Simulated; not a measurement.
# TbPb3, PBE: a self-consistent calculation at fixed positions

Program: an electronic-structure code (development build), plane waves with its own PAW datasets. The cell matches entry 1522522 of the Crystallography Open Database, at 0.975 times its volume per atom.

## Input

Lengths are in Å, energies in eV and positions fractional. Keys for the starting density, mixing and convergence are left out.

```yaml
crystal:
  lattice:
    - [4.773411, 0.0, 0.0]
    - [0.0, 4.773411, 0.0]
    - [0.0, 0.0, 4.773411]
  atoms:
    - { symbol: Tb, position: [0.0, 0.0, 0.0] }
    - { symbol: Pb, position: [0.0, 0.5, 0.5] }
    - { symbol: Pb, position: [0.5, 0.0, 0.5] }
    - { symbol: Pb, position: [0.5, 0.5, 0.0] }
kpoints:
  mp_grid: { grid: [4, 4, 4], shift: [0.0, 0.0, 0.0] }
magnetization:
  spin_polarized: false
scf:
  occupations: { method: fermi_dirac }
  lower_state_search: "off"
hamiltonian:
  pseudopotentials: { kind: paw }
  xc: pbe
basis:
  ecutwfc: 420
```

## Result

- Free energy: -45659.4019 eV per cell, -11414.8505 eV per atom (its zero depends on the PAW datasets)
- Energy extrapolated to zero smearing: -45658.9963 eV per cell
- Valence electrons: 61
- k-points at the start of the run: 10
- Spin: not polarised

Electrons near each atom are the smooth valence density's integral over a sphere (radii in Å: Tb 1.40, Pb 1.40). The spheres may overlap, only waves up to 11 Å⁻¹ are summed, and the values aren't ionic charges.

| Atom | Electrons |
|---|---|
| Tb 1 | 16.89 |
| Pb 2 | 12.08 |
| Pb 3 | 12.08 |
| Pb 4 | 12.08 |

Long-wave Fourier components of the smooth valence density, as its integral over the cell times exp(-iG·r), in electrons:

| h k l | d, Å | Re | Im |
|---|---|---|---|
| 0 0 1 | 4.773 | 4.54 | 0.00 |
| 0 1 0 | 4.773 | 4.54 | 0.00 |
| 1 0 0 | 4.773 | 4.54 | 0.00 |
| 0 1 1 | 3.375 | 4.22 | 0.00 |
| 0 1 -1 | 3.375 | 4.22 | 0.00 |
| 1 0 1 | 3.375 | 4.22 | 0.00 |
| 1 0 -1 | 3.375 | 4.22 | 0.00 |
| 1 1 0 | 3.375 | 4.22 | 0.00 |
| 1 -1 0 | 3.375 | 4.22 | 0.00 |
| 1 1 1 | 2.756 | 31.2 | 0.00 |
| 1 1 -1 | 2.756 | 31.2 | 0.00 |
| 1 -1 1 | 2.756 | 31.2 | 0.00 |
| 1 -1 -1 | 2.756 | 31.2 | 0.00 |
| 0 0 2 | 2.387 | 26.4 | 0.00 |

This state isn't known to be the ground state.
